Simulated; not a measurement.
# Ni2O4H4, PBE +U: a self-consistent calculation at fixed positions

Program: an electronic-structure code (development build), plane waves with its own PAW datasets. The cell matches entry 1548811 of the Crystallography Open Database, at 1.009 times its volume per atom.

## Input

Lengths are in Å, energies in eV and positions fractional. Keys for the starting density, mixing and convergence are left out.

```yaml
crystal:
  lattice:
    - [3.13642187, 0.0, 0.0]
    - [-3.13642187, 5.43244558, 0.0]
    - [0.0, 0.0, 4.62017371]
  atoms:
    - { symbol: Ni, position: [0.0, 0.0, 0.0], spin: 2.0 }
    - { symbol: Ni, position: [0.0, 0.5, 0.0], spin: 2.0 }
    - { symbol: O, position: [0.3333, 0.33335, 0.2153] }
    - { symbol: O, position: [0.3333, 0.83335, 0.2153] }
    - { symbol: O, position: [0.6667, 0.16665, 0.7847] }
    - { symbol: O, position: [0.6667, 0.66665, 0.7847] }
    - { symbol: H, position: [0.3333, 0.33335, 0.4537] }
    - { symbol: H, position: [0.3333, 0.83335, 0.4537] }
    - { symbol: H, position: [0.6667, 0.16665, 0.5463] }
    - { symbol: H, position: [0.6667, 0.66665, 0.5463] }
kpoints:
  mp_grid: { grid: [7, 4, 4], shift: [0.5, 0.5, 0.0] }
magnetization:
  spin_polarized: true
scf:
  occupations: { method: fermi_dirac, width: 0.0206 }
  lower_state_search: full
hamiltonian:
  pseudopotentials: { kind: paw }
  xc: pbe
  hubbard:
    projectors: all-electron-ortho-atomic
    sites: [{ species: Ni, l: d, u_eff: 4.99 }]
basis:
  ecutwfc: 420
```

## Result

- Free energy: -14008.2860 eV per cell, -1400.8286 eV per atom (its zero depends on the PAW datasets)
- Energy extrapolated to zero smearing: -14008.2860 eV per cell
- Valence electrons: 64
- k-points at the start of the run: 56 (the crystal's symmetry wasn't imposed)
- Spin: collinear
- Total spin moment of the cell: about 0.0 μB

Electrons near each atom are the smooth valence density's integral over a sphere (radii in Å: Ni 1.38, O 0.95, H 0.66). The spheres may overlap, only waves up to 11 Å⁻¹ are summed, and the values aren't ionic charges. The spin moments are the program's own, from other spheres that don't overlap.

| Atom | Electrons | Spin moment, μB |
|---|---|---|
| Ni 1 | 17.67 | -1.69 |
| Ni 2 | 17.67 | 1.69 |
| O 3 | 5.76 | 0.02 |
| O 4 | 5.76 | -0.02 |
| O 5 | 5.76 | -0.02 |
| O 6 | 5.76 | 0.02 |
| H 7 | 0.77 | 0.00 |
| H 8 | 0.77 | 0.00 |
| H 9 | 0.77 | 0.00 |
| H 10 | 0.77 | 0.00 |

Long-wave Fourier components of the smooth valence density, as its integral over the cell times exp(-iG·r), in electrons:

| h k l | d, Å | Re | Im |
|---|---|---|---|
| 0 0 1 | 4.620 | 33.1 | 0.00 |
| 0 2 0 | 2.716 | 16.4 | 0.00 |
| 1 0 0 | 2.716 | 16.4 | 0.00 |
| 1 -2 0 | 2.716 | 16.4 | 0.00 |
| 0 2 1 | 2.341 | 35.4 | 0.00 |
| 0 2 -1 | 2.341 | 9.93 | 0.00 |
| 1 0 1 | 2.341 | 9.93 | 0.00 |
| 1 0 -1 | 2.341 | 35.4 | 0.00 |
| 1 -2 1 | 2.341 | 35.4 | 0.00 |
| 1 -2 -1 | 2.341 | 9.93 | 0.00 |
| 0 0 2 | 2.310 | 11.2 | 0.00 |
| 0 2 2 | 1.760 | 25.8 | 0.00 |
| 0 2 -2 | 1.760 | 19.8 | 0.00 |
| 1 0 2 | 1.760 | 19.8 | 0.00 |

This state isn't known to be the ground state.
